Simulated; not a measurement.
# K2Co2F8, a composed functional: a self-consistent calculation at fixed positions

Program: an electronic-structure code (development build), plane waves with its own PAW datasets. The cell is a known structure type with other elements put in, at an estimated volume. It was generated, and needn't be a real material.

## Input

Lengths are in Å, energies in eV and positions fractional. Keys for the starting density, mixing and convergence are left out.

```yaml
crystal:
  lattice:
    - [4.271678, 0.0, 0.0]
    - [2.135839, -7.423146, 0.0]
    - [0.0, 0.0, -5.941231]
  atoms:
    - { symbol: K, position: [0.14761, 0.70478, 0.03588] }
    - { symbol: K, position: [0.85239, 0.29522, 0.53588] }
    - { symbol: Co, position: [0.58712, 0.82576, 0.49636] }
    - { symbol: Co, position: [0.41288, 0.17424, 0.99636] }
    - { symbol: F, position: [0.3004, 0.3992, 0.7967] }
    - { symbol: F, position: [0.6996, 0.6008, 0.2967] }
    - { symbol: F, position: [0.3332, 0.3336, 0.2717] }
    - { symbol: F, position: [0.6668, 0.6664, 0.7717] }
    - { symbol: F, position: [0.5284, 0.9432, 0.1755] }
    - { symbol: F, position: [0.4716, 0.0568, 0.6755] }
    - { symbol: F, position: [0.9204, 0.1592, 0.9898] }
    - { symbol: F, position: [0.0796, 0.8408, 0.4898] }
kpoints:
  mp_grid: { grid: [5, 3, 3], shift: [0.0, 0.0, 0.0] }
magnetization:
  spin_polarized: false
scf:
  occupations: { method: fermi_dirac, width: 0.0125 }
  lower_state_search: "off"
hamiltonian:
  pseudopotentials: { kind: paw }
  xc: { exchange: rpbe, correlation: pbe }
basis:
  ecutwfc: 420
```

## Result

- Free energy: -19830.8875 eV per cell, -1652.5740 eV per atom (its zero depends on the PAW datasets)
- Energy extrapolated to zero smearing: -19830.8795 eV per cell
- Valence electrons: 108
- k-points at the start of the run: 16
- Spin: not polarised

Electrons near each atom are the smooth valence density's integral over a sphere (radii in Å: K 1.40, Co 1.39, F 0.96). The spheres may overlap, only waves up to 11 Å⁻¹ are summed, and the values aren't ionic charges.

| Atom | Electrons |
|---|---|
| K 1 | 7.83 |
| K 2 | 7.83 |
| Co 3 | 16.20 |
| Co 4 | 16.20 |
| F 5 | 6.61 |
| F 6 | 6.61 |
| F 7 | 6.61 |
| F 8 | 6.61 |
| F 9 | 6.65 |
| F 10 | 6.65 |
| F 11 | 6.62 |
| F 12 | 6.62 |

Long-wave Fourier components of the smooth valence density, as its integral over the cell times exp(-iG·r), in electrons:

| h k l | d, Å | Re | Im |
|---|---|---|---|
| 0 1 0 | 7.423 | 12.2 | 0.00 |
| 0 1 1 | 4.638 | 4.43 | -22.3 |
| 0 1 -1 | 4.638 | -4.43 | -22.3 |
| 1 0 0 | 4.105 | -27.5 | 0.00 |
| 1 1 0 | 4.105 | -27.5 | 0.00 |
| 0 2 0 | 3.712 | -24.0 | 0.00 |
| 1 0 1 | 3.377 | 0.36 | -17.6 |
| 1 0 -1 | 3.377 | -0.36 | -17.6 |
| 1 1 1 | 3.377 | -0.36 | 17.6 |
| 1 1 -1 | 3.377 | 0.36 | 17.6 |
| 1 2 0 | 3.234 | 3.42 | 0.00 |
| 1 -1 0 | 3.234 | 3.42 | 0.00 |
| 0 2 1 | 3.148 | 5.76 | -31.1 |
| 0 2 -1 | 3.148 | -5.76 | -31.1 |

This state isn't known to be the ground state.
